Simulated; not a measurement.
# Ba2Bi2O6, a composed functional: a self-consistent calculation at fixed positions

Program: an electronic-structure code (development build), plane waves with its own PAW datasets. The cell matches entry 2100570 of the Crystallography Open Database, at 1.012 times its volume per atom.

## Input

Lengths are in Å, energies in eV and positions fractional. Keys for the starting density, mixing and convergence are left out.

```yaml
crystal:
  lattice:
    - [3.087778, 3.078601, 4.346851]
    - [3.087778, -3.078601, 4.346851]
    - [3.122489, 3.078601, -4.346851]
  atoms:
    - { symbol: Ba, position: [0.249, 0.5034, 0.2544] }
    - { symbol: Ba, position: [0.751, 0.4966, 0.7456] }
    - { symbol: Bi, position: [0.0, 0.0, 0.0] }
    - { symbol: Bi, position: [0.5, 0.0, 0.5] }
    - { symbol: O, position: [0.2611, 0.0664, 0.8053] }
    - { symbol: O, position: [0.7389, 0.9336, 0.1947] }
    - { symbol: O, position: [0.22253, 0.0043, 0.29777] }
    - { symbol: O, position: [0.29347, 0.4797, 0.70223] }
    - { symbol: O, position: [0.77747, 0.9957, 0.70223] }
    - { symbol: O, position: [0.70653, 0.5203, 0.29777] }
kpoints:
  mp_grid: { grid: [4, 4, 4], shift: [0.0, 0.0, 0.0] }
magnetization:
  spin_polarized: false
scf:
  occupations: { method: fermi_dirac }
  lower_state_search: "off"
hamiltonian:
  pseudopotentials: { kind: paw }
  xc: { exchange: r2scan, correlation: pbesol }
basis:
  ecutwfc: 500
```

## Result

- Free energy: -40225.3430 eV per cell, -4022.5343 eV per atom (its zero depends on the PAW datasets)
- Energy extrapolated to zero smearing: -40225.3388 eV per cell
- Valence electrons: 86
- k-points at the start of the run: 24
- Spin: not polarised

Electrons near each atom are the smooth valence density's integral over a sphere (radii in Å: Ba 1.40, Bi 1.40, O 0.95). The spheres may overlap, only waves up to 11 Å⁻¹ are summed, and the values aren't ionic charges.

| Atom | Electrons |
|---|---|
| Ba 1 | 7.34 |
| Ba 2 | 7.34 |
| Bi 3 | 12.68 |
| Bi 4 | 13.05 |
| O 5 | 5.70 |
| O 6 | 5.70 |
| O 7 | 5.70 |
| O 8 | 5.70 |
| O 9 | 5.70 |
| O 10 | 5.70 |

Long-wave Fourier components of the smooth valence density, as its integral over the cell times exp(-iG·r), in electrons:

| h k l | d, Å | Re | Im |
|---|---|---|---|
| 0 0 1 | 5.063 | -3.13 | 0.00 |
| 1 1 0 | 5.044 | -1.75 | 0.00 |
| 1 0 0 | 5.025 | -1.74 | 0.00 |
| 0 1 -1 | 5.025 | -1.74 | 0.00 |
| 1 0 1 | 4.372 | 19.6 | 0.00 |
| 0 1 0 | 4.372 | 19.6 | 0.00 |
| 1 1 -1 | 4.347 | 18.3 | 0.00 |
| 1 1 1 | 3.105 | 11.1 | 0.00 |
| 0 1 -2 | 3.087 | 14.7 | 0.00 |
| 1 0 -1 | 3.087 | 14.7 | 0.00 |
| 1 -1 1 | 3.079 | 13.9 | 0.00 |
| 1 2 -1 | 3.078 | 14.9 | 0.00 |
| 2 1 0 | 3.078 | 14.9 | 0.00 |
| 0 1 1 | 2.644 | 6.88 | 0.00 |

This state isn't known to be the ground state.
